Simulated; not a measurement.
# Cu4Ba2Cd8, PBE: a self-consistent calculation at fixed positions

Program: an electronic-structure code (development build), plane waves with its own PAW datasets. The cell is a known structure type with other elements put in, then strained and with its atoms displaced. It was generated, and needn't be a real material.

## Input

Lengths are in Å, energies in eV and positions fractional. Keys for the starting density, mixing and convergence are left out.

```yaml
crystal:
  lattice:
    - [8.306778, 0.037703, -0.020384]
    - [0.037703, 8.211766, 0.047558]
    - [-0.010865, 0.025349, 4.376918]
  atoms:
    - { symbol: Cu, position: [0.278378, 0.284535, 0.01418] }
    - { symbol: Cu, position: [0.214011, 0.77401, 0.499343] }
    - { symbol: Cu, position: [0.715203, 0.712414, 0.988247] }
    - { symbol: Cu, position: [0.776604, 0.219928, 0.501885] }
    - { symbol: Ba, position: [0.989406, 0.996322, 0.98296] }
    - { symbol: Ba, position: [0.493108, 0.506212, 0.498953] }
    - { symbol: Cd, position: [0.836078, 0.408768, 0.008261] }
    - { symbol: Cd, position: [0.068528, 0.346487, 0.486509] }
    - { symbol: Cd, position: [0.148512, 0.589892, 0.994472] }
    - { symbol: Cd, position: [0.913051, 0.658132, 0.509661] }
    - { symbol: Cd, position: [0.336852, 0.090392, 0.507225] }
    - { symbol: Cd, position: [0.596474, 0.168884, 0.02475] }
    - { symbol: Cd, position: [0.668226, 0.904312, 0.511655] }
    - { symbol: Cd, position: [0.41704, 0.84287, 0.036643] }
kpoints:
  mp_grid: { grid: [2, 3, 4], shift: [0.0, 0.5, 0.5] }
magnetization:
  spin_polarized: false
scf:
  occupations: { method: fermi_dirac }
  lower_state_search: "off"
hamiltonian:
  pseudopotentials: { kind: paw }
  xc: pbe
basis:
  ecutwfc: 420
```

## Result

- Free energy: -104436.9012 eV per cell, -7459.7787 eV per atom (its zero depends on the PAW datasets)
- Energy extrapolated to zero smearing: -104436.8034 eV per cell
- Valence electrons: 256
- k-points at the start of the run: 12
- Spin: not polarised

Electrons near each atom are the smooth valence density's integral over a sphere (radii in Å: Cu 1.40, Ba 1.40, Cd 1.40). The spheres may overlap, only waves up to 11 Å⁻¹ are summed, and the values aren't ionic charges.

| Atom | Electrons |
|---|---|
| Cu 1 | 18.41 |
| Cu 2 | 18.45 |
| Cu 3 | 18.50 |
| Cu 4 | 18.52 |
| Ba 5 | 7.41 |
| Ba 6 | 7.43 |
| Cd 7 | 18.88 |
| Cd 8 | 18.84 |
| Cd 9 | 18.85 |
| Cd 10 | 18.87 |
| Cd 11 | 18.78 |
| Cd 12 | 18.83 |
| Cd 13 | 18.83 |
| Cd 14 | 18.79 |

Long-wave Fourier components of the smooth valence density, as its integral over the cell times exp(-iG·r), in electrons:

| h k l | d, Å | Re | Im |
|---|---|---|---|
| 1 0 0 | 8.306 | 3.19 | 4.85 |
| 0 1 0 | 8.211 | -3.80 | 0.53 |
| 1 1 0 | 5.867 | -45.9 | -0.03 |
| 1 -1 0 | 5.813 | -49.3 | -0.65 |
| 0 0 1 | 4.377 | -0.65 | -4.54 |
| 2 0 0 | 4.153 | -46.1 | -1.58 |
| 0 2 0 | 4.106 | -50.4 | 0.05 |
| 0 1 1 | 3.881 | -25.9 | -2.30 |
| 1 0 -1 | 3.880 | -19.2 | -3.77 |
| 1 0 1 | 3.864 | -26.4 | 4.68 |
| 0 1 -1 | 3.844 | -17.3 | -1.27 |
| 2 1 0 | 3.720 | 5.67 | 3.44 |
| 1 2 0 | 3.694 | 6.86 | -2.61 |
| 2 -1 0 | 3.692 | -13.1 | -0.06 |

This state isn't known to be the ground state.
